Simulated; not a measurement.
# CoBr2H, a composed functional: a self-consistent calculation at fixed positions

Program: an electronic-structure code (development build), plane waves with its own PAW datasets. The cell is a known structure type with other elements put in, then strained and with its atoms displaced. It was generated, and needn't be a real material.

## Input

Lengths are in Å, energies in eV and positions fractional. Keys for the starting density, mixing and convergence are left out.

```yaml
crystal:
  lattice:
    - [3.867388, 0.047005, 0.021009]
    - [-1.892986, 3.322455, -0.035377]
    - [-1.887823, 1.047656, 5.677573]
  atoms:
    - { symbol: Co, position: [0.030054, 0.084812, 0.979529], spin: 3.0 }
    - { symbol: Br, position: [0.32049, 0.544116, 0.203515], spin: 0.0 }
    - { symbol: Br, position: [0.577923, 0.403983, 0.743373], spin: 0.0 }
    - { symbol: H, position: [0.5284, 0.492607, 0.511947], spin: 0.0 }
kpoints:
  mp_grid: { grid: [5, 6, 3], shift: [0, 0, 0] }
magnetization:
  spin_polarized: true
scf:
  occupations: { method: fermi_dirac }
hamiltonian:
  pseudopotentials: { kind: paw }
  xc: { exchange: pbesol, correlation: pbesol, exx: { coeff: 0.175 } }
basis:
  ecutwfc: 420
```

## Result

- Free energy: -10607.5638 eV per cell, -2651.8910 eV per atom (its zero depends on the PAW datasets)
- Energy extrapolated to zero smearing: -10607.5638 eV per cell
- Valence electrons: 32
- k-points at the start of the run: 46
- Spin: collinear
- Total spin moment of the cell: about 2.0 μB

Electrons near each atom are the smooth valence density's integral over a sphere (radii in Å: Co 1.39, Br 1.40, H 0.66). The spheres may overlap, only waves up to 11 Å⁻¹ are summed, and the values aren't ionic charges. The spin moments are the program's own, from other spheres that don't overlap.

| Atom | Electrons | Spin moment, μB |
|---|---|---|
| Co 1 | 16.56 | 1.77 |
| Br 2 | 6.37 | 0.02 |
| Br 3 | 6.48 | 0.01 |
| H 4 | 0.85 | 0.00 |

Long-wave Fourier components of the smooth valence density, as its integral over the cell times exp(-iG·r), in electrons:

| h k l | d, Å | Re | Im |
|---|---|---|---|
| 0 0 1 | 5.696 | 15.9 | 2.17 |
| 1 0 0 | 3.320 | 7.99 | -3.91 |
| 0 1 0 | 3.292 | 4.77 | -7.71 |
| 1 -1 -1 | 3.241 | 6.33 | 3.01 |
| 1 0 -1 | 3.143 | 16.7 | -3.57 |
| 1 -1 0 | 3.107 | 14.5 | 4.58 |
| 0 1 1 | 3.099 | 14.1 | -4.42 |
| 0 0 2 | 2.848 | 7.62 | 1.38 |
| 1 0 1 | 2.655 | 9.19 | -2.55 |
| 0 1 -1 | 2.654 | 7.50 | -7.23 |
| 1 -1 -2 | 2.596 | 9.97 | 1.44 |
| 1 0 -2 | 2.402 | 12.3 | -4.93 |
| 1 -1 1 | 2.400 | 12.5 | 6.27 |
| 0 1 2 | 2.372 | 12.9 | -1.49 |

This state isn't known to be the ground state.
